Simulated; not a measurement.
# Sr10Cu10O20, r2SCAN: a self-consistent calculation at fixed positions

Program: an electronic-structure code (development build), plane waves with its own PAW datasets. The cell is a slab in vacuum. It was generated, and needn't be a real material.

## Input

Lengths are in Å, energies in eV and positions fractional. Keys for the starting density, mixing and convergence are left out.

```yaml
crystal:
  lattice:
    - [3.47229, 0.0, 0.0]
    - [-2.005509, -8.929228, 0.0]
    - [0.0, 0.0, 25.795624]
  atoms:
    - { symbol: Sr, position: [0.383509, 0.760148, 0.078672] }
    - { symbol: Sr, position: [0.494501, 0.928356, 0.214835] }
    - { symbol: Sr, position: [0.574377, 0.1215, 0.360338] }
    - { symbol: Sr, position: [0.681506, 0.302669, 0.494965] }
    - { symbol: Sr, position: [0.777207, 0.481824, 0.622762] }
    - { symbol: Sr, position: [0.707285, 0.412421, 0.05554] }
    - { symbol: Sr, position: [0.817668, 0.592432, 0.199453] }
    - { symbol: Sr, position: [0.938101, 0.775615, 0.330077] }
    - { symbol: Sr, position: [0.047586, 0.949435, 0.469465] }
    - { symbol: Sr, position: [0.150468, 0.126242, 0.604328] }
    - { symbol: Cu, position: [0.074869, 0.128542, 0.019949] }
    - { symbol: Cu, position: [0.180714, 0.319197, 0.154299] }
    - { symbol: Cu, position: [0.268378, 0.494085, 0.293759] }
    - { symbol: Cu, position: [0.367474, 0.66524, 0.427524] }
    - { symbol: Cu, position: [0.457053, 0.860138, 0.565457] }
    - { symbol: Cu, position: [0.030529, 0.030498, 0.119956] }
    - { symbol: Cu, position: [0.094419, 0.21513, 0.257638] }
    - { symbol: Cu, position: [0.199979, 0.383247, 0.395184] }
    - { symbol: Cu, position: [0.311937, 0.572981, 0.533277] }
    - { symbol: Cu, position: [0.38496, 0.746086, 0.66693] }
    - { symbol: O, position: [0.996453, 0.949086, 0.046836] }
    - { symbol: O, position: [0.051795, 0.122247, 0.183837] }
    - { symbol: O, position: [0.194497, 0.303043, 0.318488] }
    - { symbol: O, position: [0.270477, 0.472381, 0.45887] }
    - { symbol: O, position: [0.352661, 0.682143, 0.599962] }
    - { symbol: O, position: [0.118853, 0.222461, 0.087482] }
    - { symbol: O, position: [0.212598, 0.392481, 0.224701] }
    - { symbol: O, position: [0.334123, 0.572785, 0.361855] }
    - { symbol: O, position: [0.447201, 0.76123, 0.499263] }
    - { symbol: O, position: [0.494313, 0.933266, 0.635071] }
    - { symbol: O, position: [0.260639, 0.528135, 0.12414] }
    - { symbol: O, position: [0.366918, 0.69784, 0.264052] }
    - { symbol: O, position: [0.508525, 0.898514, 0.398908] }
    - { symbol: O, position: [0.574652, 0.065508, 0.531951] }
    - { symbol: O, position: [0.694267, 0.235729, 0.672612] }
    - { symbol: O, position: [0.814024, 0.659718, 0.014003] }
    - { symbol: O, position: [0.919128, 0.840605, 0.150979] }
    - { symbol: O, position: [0.038273, 0.014897, 0.288919] }
    - { symbol: O, position: [0.175018, 0.203418, 0.427688] }
    - { symbol: O, position: [0.19563, 0.365977, 0.558858] }
kpoints:
  mp_grid: { grid: [5, 2, 1], shift: [0.0, 0.5, 0.0] }
magnetization:
  spin_polarized: false
scf:
  occupations: { method: gaussian, width: 0.1366 }
  lower_state_search: "off"
hamiltonian:
  pseudopotentials: { kind: paw }
  xc: r2scan
basis:
  ecutwfc: 500
```

## Result

- Free energy: -113245.5600 eV per cell, -2831.1390 eV per atom (its zero depends on the PAW datasets)
- Energy extrapolated to zero smearing: -113245.5009 eV per cell
- Valence electrons: 410
- k-points at the start of the run: 5
- Spin: not polarised

Electrons near each atom are the smooth valence density's integral over a sphere (radii in Å: Sr 1.40, Cu 1.40, O 0.95). The spheres may overlap, only waves up to 11 Å⁻¹ are summed, and the values aren't ionic charges.

| Atom | Electrons |
|---|---|
| Sr 1 | 8.13 |
| Sr 2 | 8.17 |
| Sr 3 | 8.22 |
| Sr 4 | 8.26 |
| Sr 5 | 8.11 |
| Sr 6 | 8.10 |
| Sr 7 | 8.12 |
| Sr 8 | 8.15 |
| Sr 9 | 8.16 |
| Sr 10 | 8.13 |
| Cu 11 | 18.94 |
| Cu 12 | 19.11 |
| Cu 13 | 19.35 |
| Cu 14 | 18.95 |
| Cu 15 | 19.34 |
| Cu 16 | 19.38 |
| Cu 17 | 19.58 |
| Cu 18 | 19.48 |
| Cu 19 | 19.03 |
| Cu 20 | 18.86 |
| O 21 | 5.65 |
| O 22 | 5.72 |
| O 23 | 5.78 |
| O 24 | 5.73 |
| O 25 | 5.76 |
| O 26 | 5.71 |
| O 27 | 5.75 |
| O 28 | 5.73 |
| O 29 | 5.71 |
| O 30 | 5.62 |
| O 31 | 5.65 |
| O 32 | 5.71 |
| O 33 | 5.66 |
| O 34 | 5.69 |
| O 35 | 5.42 |
| O 36 | 5.46 |
| O 37 | 5.71 |
| O 38 | 5.66 |
| O 39 | 5.73 |
| O 40 | 5.71 |

Long-wave Fourier components of the smooth valence density, as its integral over the cell times exp(-iG·r), in electrons:

| h k l | d, Å | Re | Im |
|---|---|---|---|
| 0 0 1 | 25.796 | -87.7 | -131 |
| 0 0 2 | 12.898 | 35.1 | -77.0 |
| 0 1 0 | 8.929 | -11.6 | -5.98 |
| 0 0 3 | 8.598 | 9.66 | -1.35 |
| 0 1 1 | 8.438 | -6.16 | -23.0 |
| 0 1 -1 | 8.438 | 77.4 | -50.7 |
| 0 1 2 | 7.341 | 16.4 | -15.2 |
| 0 1 -2 | 7.341 | 0.86 | 50.6 |
| 0 0 4 | 6.449 | -19.2 | -23.4 |
| 0 1 3 | 6.194 | -6.92 | 0.55 |
| 0 1 -3 | 6.194 | 8.19 | 7.49 |
| 0 1 4 | 5.228 | -5.54 | -15.1 |
| 0 1 -4 | 5.228 | -1.92 | -0.26 |
| 0 0 5 | 5.159 | 6.51 | -22.4 |

This state isn't known to be the ground state.
